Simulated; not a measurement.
# Rb4Si2As4, PBE with spin-orbit coupling: a self-consistent calculation at fixed positions

Program: an electronic-structure code (development build), plane waves with its own PAW datasets. The cell is a known structure type with other elements put in, at an estimated volume. It was generated, and needn't be a real material.

## Input

Lengths are in Å, energies in eV and positions fractional. Keys for the starting density, mixing and convergence are left out.

```yaml
crystal:
  lattice:
    - [0.0, 0.0, 6.445069]
    - [7.240664, -3.800282, 3.222534]
    - [7.240664, 3.800282, -3.222534]
  atoms:
    - { symbol: Rb, position: [0.3356, 0.0173, 0.6885] }
    - { symbol: Rb, position: [0.6644, 0.9827, 0.3115] }
    - { symbol: Rb, position: [0.1644, 0.6885, 0.0173] }
    - { symbol: Rb, position: [0.8356, 0.3115, 0.9827] }
    - { symbol: Si, position: [0.25, 0.5, 0.5] }
    - { symbol: Si, position: [0.75, 0.5, 0.5] }
    - { symbol: As, position: [0.3458, 0.7452, 0.4368] }
    - { symbol: As, position: [0.6542, 0.2548, 0.5632] }
    - { symbol: As, position: [0.1542, 0.4368, 0.7452] }
    - { symbol: As, position: [0.8458, 0.5632, 0.2548] }
kpoints:
  mp_grid: { grid: [4, 3, 3], shift: [0.5, 0.0, 0.0] }
magnetization:
  noncollinear: true
  spin_orbit: true
scf:
  occupations: { method: fermi_dirac, width: 0.0234 }
hamiltonian:
  pseudopotentials: { kind: paw_fr }
  xc: pbe
basis:
  ecutwfc: 420
```

## Result

- Free energy: -33772.5141 eV per cell, -3377.2514 eV per atom (its zero depends on the PAW datasets)
- Energy extrapolated to zero smearing: -33772.5141 eV per cell
- Valence electrons: 104
- k-points at the start of the run: 12
- Spin: spinor wavefunctions, with every site's spin moment under 0.01 μB

Electrons near each atom are the smooth valence density's integral over a sphere (radii in Å: Rb 1.40, Si 1.40, As 1.40). The spheres may overlap, only waves up to 11 Å⁻¹ are summed, and the values aren't ionic charges.

| Atom | Electrons |
|---|---|
| Rb 1 | 7.46 |
| Rb 2 | 7.46 |
| Rb 3 | 7.46 |
| Rb 4 | 7.46 |
| Si 5 | 3.47 |
| Si 6 | 3.47 |
| As 7 | 14.15 |
| As 8 | 14.15 |
| As 9 | 14.15 |
| As 10 | 14.15 |

Long-wave Fourier components of the smooth valence density, as its integral over the cell times exp(-iG·r), in electrons:

| h k l | d, Å | Re | Im |
|---|---|---|---|
| 0 1 1 | 7.241 | 21.4 | 0.00 |
| 0 0 1 | 6.730 | -23.4 | 0.00 |
| 0 1 0 | 6.730 | -23.4 | 0.00 |
| 0 1 2 | 4.075 | -10.4 | 0.00 |
| 0 2 1 | 4.075 | -10.4 | 0.00 |
| 1 0 -2 | 4.067 | -17.4 | 0.00 |
| 1 2 0 | 4.067 | 17.4 | 0.00 |
| 1 -1 -1 | 4.067 | 17.4 | 0.00 |
| 1 1 1 | 4.067 | -17.4 | 0.00 |
| 0 1 -1 | 3.800 | -23.3 | 0.00 |
| 0 2 2 | 3.620 | -43.9 | 0.00 |
| 0 0 2 | 3.365 | -1.49 | 0.00 |
| 0 2 0 | 3.365 | -1.49 | 0.00 |
| 2 1 -1 | 3.223 | 58.6 | 0.00 |

This state isn't known to be the ground state.
